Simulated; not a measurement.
# ZrCs2Br6, a composed functional: a self-consistent calculation at fixed positions

Program: an electronic-structure code (development build), plane waves with its own PAW datasets. The cell is a slab in vacuum. It was generated, and needn't be a real material.

## Input

Lengths are in Å, energies in eV and positions fractional. Keys for the starting density, mixing and convergence are left out.

```yaml
crystal:
  lattice:
    - [7.862045, 0.0, 0.0]
    - [4.307369, 6.983696, 0.0]
    - [0.0, 0.0, 20.33561445]
  atoms:
    - { symbol: Zr, position: [0.17065, 0.179513, 0.51349414] }
    - { symbol: Cs, position: [0.525678, 0.485496, 0.58201411] }
    - { symbol: Cs, position: [0.860369, 0.82221, 0.43498365] }
    - { symbol: Br, position: [0.001359, 0.489126, 0.57901175] }
    - { symbol: Br, position: [0.498487, 0.025379, 0.57836852] }
    - { symbol: Br, position: [0.361525, 0.85436, 0.4247282] }
    - { symbol: Br, position: [0.824206, 0.322818, 0.43745964] }
    - { symbol: Br, position: [0.330743, 0.303012, 0.4179859] }
    - { symbol: Br, position: [0.986385, 0.010685, 0.57093362] }
kpoints:
  mp_grid: { grid: [3, 3, 1], shift: [0.5, 0.0, 0.0] }
magnetization:
  spin_polarized: false
scf:
  occupations: { method: fermi_dirac }
  lower_state_search: "off"
hamiltonian:
  pseudopotentials: { kind: paw }
  xc:
    exchange: { pbe: { weight: 1.0, kappa: 0.573, mu: 0.2785 } }
    correlation: pbe
efield:
  axis: 3
  dipole_correction: true
basis:
  ecutwfc: 420
```

## Result

- Free energy: -32498.2214 eV per cell, -3610.9135 eV per atom (its zero depends on the PAW datasets)
- Energy extrapolated to zero smearing: -32498.2214 eV per cell
- Valence electrons: 72
- k-points at the start of the run: 5
- Spin: not polarised

Electrons near each atom are the smooth valence density's integral over a sphere (radii in Å: Zr 1.40, Cs 1.40, Br 1.40). The spheres may overlap, only waves up to 11 Å⁻¹ are summed, and the values aren't ionic charges.

| Atom | Electrons |
|---|---|
| Zr 1 | 9.78 |
| Cs 2 | 6.66 |
| Cs 3 | 6.66 |
| Br 4 | 6.12 |
| Br 5 | 6.11 |
| Br 6 | 6.03 |
| Br 7 | 6.05 |
| Br 8 | 6.03 |
| Br 9 | 6.08 |

Long-wave Fourier components of the smooth valence density, as the integral over the cell of the density times exp(-iG·r), in electrons:

| h k l | d, Å | Re | Im |
|---|---|---|---|
| 0 0 1 | 20.336 | -64.1 | 2.07 |
| 0 0 2 | 10.168 | 43.5 | -3.22 |
| 1 1 0 | 7.007 | -6.80 | -7.94 |
| 0 1 0 | 6.984 | 5.48 | -11.6 |
| 0 0 3 | 6.779 | -18.0 | 3.07 |
| 1 0 0 | 6.692 | 4.22 | -6.43 |
| 1 1 1 | 6.624 | 7.09 | 8.76 |
| 1 1 -1 | 6.624 | 5.66 | 6.93 |
| 0 1 1 | 6.605 | -3.86 | 9.66 |
| 0 1 -1 | 6.605 | -7.09 | 12.2 |
| 1 0 1 | 6.356 | -5.14 | 6.29 |
| 1 0 -1 | 6.356 | -4.10 | 5.94 |
| 1 1 2 | 5.769 | -6.54 | -8.88 |
| 1 1 -2 | 5.769 | -4.02 | -6.23 |

This state isn't known to be the ground state.
